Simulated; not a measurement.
# YB6Fe2Ni6, BLYP: a self-consistent calculation at fixed positions

Program: an electronic-structure code (development build), plane waves with its own PAW datasets. The cell is a stack of two films. It was generated, and needn't be a real material.

## Input

Lengths are in Å, energies in eV and positions fractional. Keys for the starting density, mixing and convergence are left out.

```yaml
crystal:
  lattice:
    - [3.841149, -0.028505, -0.011233]
    - [-0.028505, 3.80897, -0.042633]
    - [-0.032679, -0.124025, 10.739422]
  atoms:
    - { symbol: "Y", position: [0.034224, 0.136712, 0.27983] }
    - { symbol: B, position: [0.253928, 0.618052, 0.069295] }
    - { symbol: B, position: [0.547992, 0.346318, 0.06309] }
    - { symbol: B, position: [0.864771, 0.612259, 0.065781] }
    - { symbol: B, position: [0.567943, 0.914741, 0.06458] }
    - { symbol: B, position: [0.553859, 0.636807, 0.362488] }
    - { symbol: B, position: [0.530929, 0.62641, 0.18864] }
    - { symbol: Fe, position: [0.280142, 0.799157, 0.515835] }
    - { symbol: Fe, position: [0.25485, 0.778697, 0.782305] }
    - { symbol: Ni, position: [0.734675, 0.298368, 0.510595] }
    - { symbol: Ni, position: [0.746096, 0.307422, 0.788834] }
    - { symbol: Ni, position: [0.259977, 0.273106, 0.649839] }
    - { symbol: Ni, position: [0.243742, 0.308643, 0.917807] }
    - { symbol: Ni, position: [0.730143, 0.786667, 0.639241] }
    - { symbol: Ni, position: [0.745144, 0.771895, 0.926148] }
kpoints:
  mp_grid: { grid: [5, 5, 2], shift: [0.5, 0.0, 0.5] }
magnetization:
  spin_polarized: false
scf:
  occupations: { method: fermi_dirac }
  lower_state_search: "off"
hamiltonian:
  pseudopotentials: { kind: paw }
  xc: blyp
basis:
  ecutwfc: 420
```

## Result

- Free energy: -48859.2971 eV per cell, -3257.2865 eV per atom (its zero depends on the PAW datasets)
- Energy extrapolated to zero smearing: -48858.9591 eV per cell
- Valence electrons: 169
- k-points at the start of the run: 25
- Spin: not polarised

Electrons near each atom are the smooth valence density's integral over a sphere (radii in Å: Y 1.40, B 1.15, Fe 1.40, Ni 1.38). The spheres may overlap, only waves up to 11 Å⁻¹ are summed, and the values aren't ionic charges.

| Atom | Electrons |
|---|---|
| Y 1 | 8.84 |
| B 2 | 4.13 |
| B 3 | 4.03 |
| B 4 | 4.40 |
| B 5 | 4.12 |
| B 6 | 2.76 |
| B 7 | 3.46 |
| Fe 8 | 16.05 |
| Fe 9 | 16.00 |
| Ni 10 | 17.85 |
| Ni 11 | 18.00 |
| Ni 12 | 18.07 |
| Ni 13 | 18.21 |
| Ni 14 | 18.10 |
| Ni 15 | 18.75 |

Long-wave Fourier components of the smooth valence density, as its integral over the cell times exp(-iG·r), in electrons:

| h k l | d, Å | Re | Im |
|---|---|---|---|
| 0 0 1 | 10.737 | -8.54 | 59.8 |
| 0 0 2 | 5.369 | 9.61 | 0.50 |
| 1 0 0 | 3.841 | -6.82 | 4.81 |
| 0 1 0 | 3.808 | -6.27 | -3.10 |
| 1 0 -1 | 3.623 | 3.30 | 4.61 |
| 0 1 -1 | 3.615 | -6.84 | 8.62 |
| 1 0 1 | 3.609 | 2.06 | -6.27 |
| 0 0 3 | 3.579 | -8.11 | 24.3 |
| 0 1 1 | 3.563 | -6.01 | -0.75 |
| 0 1 -2 | 3.140 | -8.03 | 9.15 |
| 1 0 -2 | 3.133 | -6.79 | -0.61 |
| 1 0 2 | 3.115 | -7.79 | 11.2 |
| 0 1 2 | 3.073 | 1.49 | 2.85 |
| 1 -1 0 | 2.725 | 8.82 | 3.65 |

This state isn't known to be the ground state.
